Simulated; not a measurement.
# Na6Mo2C6N2, r2SCAN: a self-consistent calculation at fixed positions

Program: an electronic-structure code (development build), plane waves with its own PAW datasets. The cell is a known structure type with other elements put in, at an estimated volume. It was generated, and needn't be a real material.

## Input

Lengths are in Å, energies in eV and positions fractional. Keys for the starting density, mixing and convergence are left out.

```yaml
crystal:
  lattice:
    - [7.217421, 0.0, 0.0]
    - [0.0, 6.224893, 0.0]
    - [0.0, 0.0, 5.616128]
  atoms:
    - { symbol: Na, position: [0.244, 0.3277, 0.984] }
    - { symbol: Na, position: [0.256, 0.6723, 0.484] }
    - { symbol: Na, position: [0.756, 0.3277, 0.984] }
    - { symbol: Na, position: [0.744, 0.6723, 0.484] }
    - { symbol: Mo, position: [0.0, 0.8257, 0.0] }
    - { symbol: Mo, position: [0.5, 0.1743, 0.5] }
    - { symbol: C, position: [0.2056, 0.6902, 0.8975] }
    - { symbol: C, position: [0.2944, 0.3098, 0.3975] }
    - { symbol: C, position: [0.7944, 0.6902, 0.8975] }
    - { symbol: C, position: [0.7056, 0.3098, 0.3975] }
    - { symbol: Na, position: [0.5, 0.8386, 0.981] }
    - { symbol: Na, position: [0.0, 0.1614, 0.481] }
    - { symbol: "N", position: [0.5, 0.173, 0.8194] }
    - { symbol: "N", position: [0.0, 0.827, 0.3194] }
    - { symbol: C, position: [0.0, 0.101, 0.8975] }
    - { symbol: C, position: [0.5, 0.899, 0.3975] }
kpoints:
  mp_grid: { grid: [3, 3, 3], shift: [0.0, 0.5, 0.0] }
magnetization:
  spin_polarized: false
scf:
  occupations: { method: fermi_dirac }
  lower_state_search: "off"
hamiltonian:
  pseudopotentials: { kind: paw }
  xc: r2scan
basis:
  ecutwfc: 500
```

## Result

- Free energy: -21123.5054 eV per cell, -1320.2191 eV per atom (its zero depends on the PAW datasets)
- Energy extrapolated to zero smearing: -21123.3150 eV per cell
- Valence electrons: 116
- k-points at the start of the run: 8
- Spin: not polarised

Electrons near each atom are the smooth valence density's integral over a sphere (radii in Å: Na 1.40, Mo 1.40, C 1.06, N 1.02). The spheres may overlap, only waves up to 11 Å⁻¹ are summed, and the values aren't ionic charges.

| Atom | Electrons |
|---|---|
| Na 1 | 8.54 |
| Na 2 | 8.54 |
| Na 3 | 8.54 |
| Na 4 | 8.54 |
| Mo 5 | 14.47 |
| Mo 6 | 14.47 |
| C 7 | 3.70 |
| C 8 | 3.70 |
| C 9 | 3.70 |
| C 10 | 3.70 |
| Na 11 | 8.51 |
| Na 12 | 8.51 |
| N 13 | 4.85 |
| N 14 | 4.85 |
| C 15 | 3.70 |
| C 16 | 3.70 |

Long-wave Fourier components of the smooth valence density, as its integral over the cell times exp(-iG·r), in electrons:

| h k l | d, Å | Re | Im |
|---|---|---|---|
| 0 1 0 | 6.225 | 9.01 | 0.00 |
| 1 1 0 | 4.714 | 0.00 | 12.1 |
| 1 -1 0 | 4.714 | 0.00 | -12.1 |
| 1 0 1 | 4.432 | 10.9 | -3.54 |
| 1 0 -1 | 4.432 | 10.9 | 3.54 |
| 0 1 1 | 4.170 | 3.15 | 7.15 |
| 0 1 -1 | 4.170 | -3.15 | 7.15 |
| 1 1 1 | 3.611 | 1.48 | -2.16 |
| 1 1 -1 | 3.611 | 1.48 | 2.16 |
| 1 -1 1 | 3.611 | 1.48 | -2.16 |
| 1 -1 -1 | 3.611 | 1.48 | 2.16 |
| 2 0 0 | 3.609 | 8.07 | 0.00 |
| 2 1 0 | 3.122 | 37.6 | 0.00 |
| 2 -1 0 | 3.122 | 37.6 | 0.00 |

This state isn't known to be the ground state.
